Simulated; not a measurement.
# S20Ga10Ag10, a composed functional: a self-consistent calculation at fixed positions

Program: an electronic-structure code (development build), plane waves with its own PAW datasets. The cell is a slab in vacuum. It was generated, and needn't be a real material.

## Input

Lengths are in Å, energies in eV and positions fractional. Keys for the starting density, mixing and convergence are left out.

```yaml
crystal:
  lattice:
    - [6.27775, 0.0, 0.0]
    - [2.546184, -5.15234, 0.0]
    - [0.0, 0.0, 40.88492406]
  atoms:
    - { symbol: S, position: [0.864373, 0.629932, 0.22362074] }
    - { symbol: S, position: [0.357465, 0.431602, 0.34212467] }
    - { symbol: S, position: [0.876006, 0.182865, 0.4672637] }
    - { symbol: S, position: [0.358542, 0.942621, 0.58525309] }
    - { symbol: S, position: [0.854468, 0.753, 0.71232247] }
    - { symbol: S, position: [0.71478, 0.785342, 0.30226184] }
    - { symbol: S, position: [0.203006, 0.566817, 0.4298819] }
    - { symbol: S, position: [0.708369, 0.32963, 0.54886168] }
    - { symbol: S, position: [0.185909, 0.149076, 0.67025523] }
    - { symbol: S, position: [0.646642, 0.916093, 0.79209941] }
    - { symbol: Ga, position: [0.401615, 0.175547, 0.2958016] }
    - { symbol: Ga, position: [0.897163, 0.97053, 0.42056567] }
    - { symbol: Ga, position: [0.403425, 0.720296, 0.54076956] }
    - { symbol: Ga, position: [0.878667, 0.513011, 0.66401021] }
    - { symbol: Ga, position: [0.387468, 0.259611, 0.78362643] }
    - { symbol: Ga, position: [0.774946, 0.476646, 0.27073158] }
    - { symbol: Ga, position: [0.23162, 0.312167, 0.38892107] }
    - { symbol: Ga, position: [0.758666, 0.046517, 0.51534812] }
    - { symbol: Ga, position: [0.251965, 0.816363, 0.63537462] }
    - { symbol: Ga, position: [0.753033, 0.582933, 0.75960062] }
    - { symbol: S, position: [0.057969, 0.128017, 0.28782046] }
    - { symbol: S, position: [0.540059, 0.873751, 0.40854645] }
    - { symbol: S, position: [0.050827, 0.680131, 0.53167781] }
    - { symbol: S, position: [0.549743, 0.406547, 0.64824046] }
    - { symbol: S, position: [0.029528, 0.212846, 0.77592358] }
    - { symbol: S, position: [0.448832, 0.400841, 0.25575213] }
    - { symbol: S, position: [0.930852, 0.164373, 0.37921978] }
    - { symbol: S, position: [0.457989, 0.933919, 0.50250751] }
    - { symbol: S, position: [0.926564, 0.730894, 0.62302584] }
    - { symbol: S, position: [0.466422, 0.511763, 0.74738131] }
    - { symbol: Ag, position: [0.12802, 0.849919, 0.23370457] }
    - { symbol: Ag, position: [0.632203, 0.615333, 0.35495435] }
    - { symbol: Ag, position: [0.14959, 0.367193, 0.48166389] }
    - { symbol: Ag, position: [0.641154, 0.157001, 0.60014007] }
    - { symbol: Ag, position: [0.127715, 0.937528, 0.72495626] }
    - { symbol: Ag, position: [0.54564, 0.067411, 0.20790059] }
    - { symbol: Ag, position: [0.047651, 0.827644, 0.33455885] }
    - { symbol: Ag, position: [0.556854, 0.60038, 0.45533109] }
    - { symbol: Ag, position: [0.020032, 0.406753, 0.57716013] }
    - { symbol: Ag, position: [0.534898, 0.163784, 0.70106749] }
kpoints:
  mp_grid: { grid: [3, 4, 1], shift: [0.5, 0.0, 0.0] }
magnetization:
  spin_polarized: false
scf:
  occupations: { method: fermi_dirac }
  lower_state_search: "off"
hamiltonian:
  pseudopotentials: { kind: paw }
  xc: { exchange: r2scan, correlation: pbe }
efield:
  axis: 3
  dipole_correction: true
basis:
  ecutwfc: 500
```

## Result

- Free energy: -132068.7925 eV per cell, -3301.7198 eV per atom (its zero depends on the PAW datasets)
- Energy extrapolated to zero smearing: -132068.7866 eV per cell
- Valence electrons: 440
- k-points at the start of the run: 7
- Spin: not polarised

Electrons near each atom are the smooth valence density's integral over a sphere (radii in Å: S 1.32, Ga 1.40, Ag 1.40). The spheres may overlap, only waves up to 11 Å⁻¹ are summed, and the values aren't ionic charges.

| Atom | Electrons |
|---|---|
| S 1 | 5.37 |
| S 2 | 5.60 |
| S 3 | 5.57 |
| S 4 | 5.51 |
| S 5 | 5.52 |
| S 6 | 5.65 |
| S 7 | 5.55 |
| S 8 | 5.74 |
| S 9 | 5.56 |
| S 10 | 5.72 |
| Ga 11 | 12.34 |
| Ga 12 | 12.37 |
| Ga 13 | 12.59 |
| Ga 14 | 12.32 |
| Ga 15 | 12.38 |
| Ga 16 | 12.63 |
| Ga 17 | 12.14 |
| Ga 18 | 12.59 |
| Ga 19 | 12.13 |
| Ga 20 | 12.67 |
| S 21 | 5.55 |
| S 22 | 5.36 |
| S 23 | 5.52 |
| S 24 | 5.45 |
| S 25 | 5.42 |
| S 26 | 5.48 |
| S 27 | 5.57 |
| S 28 | 5.59 |
| S 29 | 5.53 |
| S 30 | 5.60 |
| Ag 31 | 17.93 |
| Ag 32 | 18.10 |
| Ag 33 | 18.10 |
| Ag 34 | 18.20 |
| Ag 35 | 18.08 |
| Ag 36 | 17.89 |
| Ag 37 | 18.20 |
| Ag 38 | 18.15 |
| Ag 39 | 18.10 |
| Ag 40 | 18.10 |

Long-wave Fourier components of the smooth valence density, as its integral over the cell times exp(-iG·r), in electrons:

| h k l | d, Å | Re | Im |
|---|---|---|---|
| 0 0 1 | 40.885 | -215 | -3.63 |
| 0 0 2 | 20.442 | -72.9 | -3.85 |
| 0 0 3 | 13.628 | 34.9 | 3.72 |
| 0 0 4 | 10.221 | 58.4 | 0.78 |
| 0 0 5 | 8.177 | 7.70 | 8.83 |
| 0 0 6 | 6.814 | -31.8 | -8.96 |
| 0 0 7 | 5.841 | -26.3 | -18.1 |
| 1 0 0 | 5.628 | -9.27 | 7.21 |
| 1 0 1 | 5.575 | -8.07 | -6.45 |
| 1 0 -1 | 5.575 | -4.08 | 0.03 |
| 1 0 2 | 5.426 | 13.0 | 1.58 |
| 1 0 -2 | 5.426 | 5.20 | -2.16 |
| 1 0 3 | 5.202 | 10.2 | 3.96 |
| 1 0 -3 | 5.202 | 17.3 | -4.18 |

This state isn't known to be the ground state.
